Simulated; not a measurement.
# Rh4Ho2, PBE: a self-consistent calculation at fixed positions

Program: an electronic-structure code (development build), plane waves with its own PAW datasets. The cell matches entry 1522391 of the Crystallography Open Database, at 1.018 times its volume per atom.

## Input

Lengths are in Å, energies in eV and positions fractional. Keys for the starting density, mixing and convergence are left out.

```yaml
crystal:
  lattice:
    - [0.0, 3.734174, 3.734174]
    - [3.734174, 0.0, 3.734174]
    - [3.734174, 3.734174, 0.0]
  atoms:
    - { symbol: Rh, position: [0.625, 0.625, 0.625] }
    - { symbol: Rh, position: [0.125, 0.625, 0.625] }
    - { symbol: Rh, position: [0.625, 0.625, 0.125] }
    - { symbol: Rh, position: [0.625, 0.125, 0.625] }
    - { symbol: Ho, position: [0.0, 0.0, 0.0] }
    - { symbol: Ho, position: [0.25, 0.25, 0.25] }
kpoints:
  mp_grid: { grid: [4, 4, 4], shift: [0.0, 0.0, 0.0] }
magnetization:
  spin_polarized: false
scf:
  occupations: { method: fermi_dirac }
  lower_state_search: "off"
hamiltonian:
  pseudopotentials: { kind: paw }
  xc: pbe
basis:
  ecutwfc: 420
```

## Result

- Free energy: -48249.1627 eV per cell, -8041.5271 eV per atom (its zero depends on the PAW datasets)
- Energy extrapolated to zero smearing: -48248.4456 eV per cell
- Valence electrons: 110
- k-points at the start of the run: 8
- Spin: not polarised

Electrons near each atom are the smooth valence density's integral over a sphere (radii in Å: Rh 1.40, Ho 1.40). The spheres may overlap, only waves up to 11 Å⁻¹ are summed, and the values aren't ionic charges.

| Atom | Electrons |
|---|---|
| Rh 1 | 16.41 |
| Rh 2 | 16.41 |
| Rh 3 | 16.41 |
| Rh 4 | 16.41 |
| Ho 5 | 19.05 |
| Ho 6 | 19.05 |

Long-wave Fourier components of the smooth valence density, as its integral over the cell times exp(-iG·r), in electrons:

| h k l | d, Å | Re | Im |
|---|---|---|---|
| 0 0 1 | 4.312 | -2.49 | 2.49 |
| 0 1 0 | 4.312 | -2.49 | 2.49 |
| 1 0 0 | 4.312 | -2.49 | 2.49 |
| 1 1 1 | 4.312 | -2.49 | -2.49 |
| 0 1 -1 | 2.640 | 24.5 | 0.00 |
| 1 0 -1 | 2.640 | 24.5 | 0.00 |
| 1 1 2 | 2.640 | 24.5 | 0.00 |
| 1 2 1 | 2.640 | 24.5 | 0.00 |
| 1 -1 0 | 2.640 | 24.5 | 0.00 |
| 2 1 1 | 2.640 | 24.5 | 0.00 |
| 0 1 2 | 2.252 | 21.9 | 21.9 |
| 0 2 1 | 2.252 | 21.9 | 21.9 |
| 1 0 2 | 2.252 | 21.9 | 21.9 |
| 1 1 -1 | 2.252 | 21.9 | -21.9 |

This state isn't known to be the ground state.
